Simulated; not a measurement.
# TbPt3, a composed functional: a self-consistent calculation at fixed positions

Program: an electronic-structure code (development build), plane waves with its own PAW datasets. The cell is strained, with displaced atoms. It was generated, and needn't be a real material.

## Input

Lengths are in Å, energies in eV and positions fractional. Keys for the starting density, mixing and convergence are left out.

```yaml
crystal:
  lattice:
    - [4.036065, -0.014962, 0.035761]
    - [-0.014962, 4.151961, -0.016971]
    - [0.035761, -0.016971, 4.066487]
  atoms:
    - { symbol: Tb, position: [0.009074, 0.985896, 0.98151] }
    - { symbol: Pt, position: [0.971307, 0.473787, 0.527336] }
    - { symbol: Pt, position: [0.536292, 0.025921, 0.505717] }
    - { symbol: Pt, position: [0.543459, 0.477022, 0.020564] }
kpoints:
  mp_grid: { grid: [5, 4, 5], shift: [0.0, 0.5, 0.5] }
magnetization:
  spin_polarized: false
scf:
  occupations: { method: fermi_dirac }
  lower_state_search: standard
hamiltonian:
  pseudopotentials: { kind: paw }
  xc: { exchange: r2scan, correlation: pbesol }
basis:
  ecutwfc: 500
```

## Result

- Free energy: -47617.2513 eV per cell, -11904.3128 eV per atom (its zero depends on the PAW datasets)
- Energy extrapolated to zero smearing: -47617.2115 eV per cell
- Valence electrons: 73
- k-points at the start of the run: 50
- Spin: not polarised

Electrons near each atom are the smooth valence density's integral over a sphere (radii in Å: Tb 1.40, Pt 1.40). The spheres may overlap, only waves up to 11 Å⁻¹ are summed, and the values aren't ionic charges.

| Atom | Electrons |
|---|---|
| Tb 1 | 17.08 |
| Pt 2 | 17.19 |
| Pt 3 | 17.18 |
| Pt 4 | 17.15 |

Long-wave Fourier components of the smooth valence density, as the integral over the cell of the density times exp(-iG·r), in electrons:

| h k l | d, Å | Re | Im |
|---|---|---|---|
| 0 1 0 | 4.152 | 0.60 | -5.19 |
| 0 0 1 | 4.066 | 0.50 | 2.72 |
| 1 0 0 | 4.035 | 1.10 | 8.34 |
| 0 1 -1 | 2.917 | 0.55 | 1.66 |
| 1 -1 0 | 2.904 | -0.32 | -5.35 |
| 0 1 1 | 2.893 | 0.66 | 4.12 |
| 1 0 1 | 2.890 | 1.15 | 2.00 |
| 1 1 0 | 2.883 | 1.99 | -0.53 |
| 1 0 -1 | 2.839 | 1.09 | -5.96 |
| 1 -1 1 | 2.384 | 33.2 | -6.82 |
| 1 1 1 | 2.360 | 32.9 | -2.77 |
| 1 1 -1 | 2.344 | 32.2 | 0.43 |
| 1 -1 -1 | 2.343 | 33.0 | -3.44 |
| 0 2 0 | 2.076 | 27.3 | 3.35 |

This state isn't known to be the ground state. Spin polarisation was switched off, and a magnetic state may lie much lower.
